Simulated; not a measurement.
# Li2AuTlN8Be4Si4, a composed functional: a self-consistent calculation at fixed positions

Program: an electronic-structure code (development build), plane waves with its own PAW datasets. The cell is a stack of two films. It was generated, and needn't be a real material.

## Input

Lengths are in Å, energies in eV and positions fractional. Keys for the starting density, mixing and convergence are left out.

```yaml
crystal:
  lattice:
    - [4.760012, 0.022578, -0.084851]
    - [-0.029836, -6.034571, 0.106342]
    - [-0.139105, -0.131927, 7.106641]
  atoms:
    - { symbol: Li, position: [0.051608, 0.304866, 0.165821] }
    - { symbol: Au, position: [0.058582, 0.823972, 0.186298] }
    - { symbol: Li, position: [0.556541, 0.593489, 0.158099] }
    - { symbol: Tl, position: [0.579513, 0.051646, 0.152732] }
    - { symbol: "N", position: [0.660784, 0.354728, 0.73867] }
    - { symbol: "N", position: [0.162625, 0.125335, 0.617215] }
    - { symbol: "N", position: [0.196629, 0.874125, 0.907994] }
    - { symbol: "N", position: [0.662091, 0.619256, 0.416254] }
    - { symbol: Be, position: [0.287333, 0.878593, 0.733346] }
    - { symbol: Be, position: [0.799172, 0.631244, 0.632783] }
    - { symbol: Be, position: [0.787987, 0.391345, 0.92569] }
    - { symbol: Be, position: [0.301357, 0.126427, 0.405494] }
    - { symbol: "N", position: [0.671904, 0.84508, 0.732076] }
    - { symbol: "N", position: [0.155862, 0.62795, 0.615189] }
    - { symbol: "N", position: [0.189603, 0.381392, 0.936761] }
    - { symbol: "N", position: [0.666513, 0.17567, 0.40382] }
    - { symbol: Si, position: [0.291879, 0.369795, 0.715876] }
    - { symbol: Si, position: [0.823395, 0.134903, 0.648137] }
    - { symbol: Si, position: [0.794426, 0.870327, 0.92925] }
    - { symbol: Si, position: [0.263237, 0.574728, 0.441445] }
kpoints:
  mp_grid: { grid: [4, 3, 3], shift: [0.0, 0.5, 0.5] }
magnetization:
  spin_polarized: false
scf:
  occupations: { method: fermi_dirac, width: 0.0588 }
  lower_state_search: "off"
hamiltonian:
  pseudopotentials: { kind: paw }
  xc: { exchange: b88, correlation: none }
basis:
  ecutwfc: 420
```

## Result

- Free energy: -30685.2919 eV per cell, -1534.2646 eV per atom (its zero depends on the PAW datasets)
- Energy extrapolated to zero smearing: -30685.2475 eV per cell
- Valence electrons: 102
- k-points at the start of the run: 19
- Spin: not polarised

Electrons near each atom are the smooth valence density's integral over a sphere (radii in Å: Li 1.40, Au 1.40, Tl 1.40, N 1.02, Be 1.31, Si 1.40). The spheres may overlap, only waves up to 11 Å⁻¹ are summed, and the values aren't ionic charges.

| Atom | Electrons |
|---|---|
| Li 1 | 3.47 |
| Au 2 | 18.24 |
| Li 3 | 3.33 |
| Tl 4 | 11.88 |
| N 5 | 5.42 |
| N 6 | 5.40 |
| N 7 | 5.12 |
| N 8 | 4.83 |
| Be 9 | 4.42 |
| Be 10 | 3.77 |
| Be 11 | 3.15 |
| Be 12 | 2.83 |
| N 13 | 5.39 |
| N 14 | 5.56 |
| N 15 | 4.99 |
| N 16 | 4.98 |
| Si 17 | 5.81 |
| Si 18 | 5.38 |
| Si 19 | 5.67 |
| Si 20 | 5.58 |

Long-wave Fourier components of the smooth valence density, as its integral over the cell times exp(-iG·r), in electrons:

| h k l | d, Å | Re | Im |
|---|---|---|---|
| 0 0 1 | 7.100 | 4.82 | -6.48 |
| 0 1 0 | 6.031 | 12.3 | 9.22 |
| 1 0 0 | 4.757 | 5.65 | -1.68 |
| 0 1 1 | 4.680 | 17.8 | -5.57 |
| 0 1 -1 | 4.517 | 0.02 | 14.6 |
| 1 0 -1 | 4.022 | 2.25 | -1.25 |
| 1 0 1 | 3.886 | 6.47 | -6.99 |
| 1 -1 0 | 3.751 | -3.85 | -9.04 |
| 1 1 0 | 3.720 | 5.47 | 13.9 |
| 0 0 2 | 3.550 | -12.6 | -15.6 |
| 1 -1 -1 | 3.390 | 6.62 | -6.71 |
| 1 1 -1 | 3.304 | -10.7 | 9.47 |
| 1 1 1 | 3.285 | 8.15 | 0.55 |
| 1 -1 1 | 3.248 | -11.0 | 2.08 |

This state isn't known to be the ground state.
